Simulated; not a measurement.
# Na2Sc2Te4, r2SCAN: a self-consistent calculation at fixed positions

Program: an electronic-structure code (development build), plane waves with its own PAW datasets. The cell is strained, with displaced atoms. It was generated, and needn't be a real material.

## Input

Lengths are in Å, energies in eV and positions fractional. Keys for the starting density, mixing and convergence are left out.

```yaml
crystal:
  lattice:
    - [6.339587, 3.610829, 0.044771]
    - [-2.121556, 3.625309, -0.033799]
    - [-2.047477, 1.181765, 7.381186]
  atoms:
    - { symbol: Na, position: [0.013244, 0.00448, 0.988935] }
    - { symbol: Na, position: [0.505496, 0.503443, 0.002701] }
    - { symbol: Sc, position: [0.252344, 0.253838, 0.503482] }
    - { symbol: Sc, position: [0.734533, 0.742239, 0.509048] }
    - { symbol: Te, position: [0.121212, 0.641776, 0.721286] }
    - { symbol: Te, position: [0.623503, 0.155696, 0.715718] }
    - { symbol: Te, position: [0.376908, 0.855929, 0.261214] }
    - { symbol: Te, position: [0.872651, 0.381646, 0.259529] }
kpoints:
  mp_grid: { grid: [3, 5, 3], shift: [0.0, 0.0, 0.0] }
magnetization:
  spin_polarized: false
scf:
  occupations: { method: fermi_dirac }
  lower_state_search: "off"
hamiltonian:
  pseudopotentials: { kind: paw }
  xc: r2scan
basis:
  ecutwfc: 500
```

## Result

- Free energy: -35248.7542 eV per cell, -4406.0943 eV per atom (its zero depends on the PAW datasets)
- Energy extrapolated to zero smearing: -35248.7525 eV per cell
- Valence electrons: 104
- k-points at the start of the run: 23
- Spin: not polarised

Electrons near each atom are the smooth valence density's integral over a sphere (radii in Å: Na 1.40, Sc 1.40, Te 1.40). The spheres may overlap, only waves up to 11 Å⁻¹ are summed, and the values aren't ionic charges.

| Atom | Electrons |
|---|---|
| Na 1 | 8.25 |
| Na 2 | 8.25 |
| Sc 3 | 9.33 |
| Sc 4 | 9.37 |
| Te 5 | 14.27 |
| Te 6 | 14.31 |
| Te 7 | 14.25 |
| Te 8 | 14.21 |

Long-wave Fourier components of the smooth valence density, as its integral over the cell times exp(-iG·r), in electrons:

| h k l | d, Å | Re | Im |
|---|---|---|---|
| 0 0 1 | 7.404 | -10.3 | 0.60 |
| 1 0 0 | 7.213 | -1.20 | -0.01 |
| 1 0 -1 | 5.605 | 1.42 | -1.68 |
| 1 0 1 | 4.817 | 1.28 | 0.46 |
| 0 1 0 | 4.058 | -2.81 | 0.63 |
| 0 1 1 | 4.024 | 2.04 | 1.38 |
| 0 0 2 | 3.702 | -13.8 | -6.08 |
| 2 0 0 | 3.606 | 0.58 | -2.86 |
| 1 -1 -1 | 3.598 | 1.19 | -1.74 |
| 1 1 0 | 3.579 | 3.72 | -2.09 |
| 1 0 -2 | 3.515 | -2.25 | -2.09 |
| 1 -1 0 | 3.495 | -14.3 | -2.81 |
| 2 0 -1 | 3.453 | -14.6 | 1.72 |
| 1 1 1 | 3.435 | -14.4 | -1.46 |

This state isn't known to be the ground state.
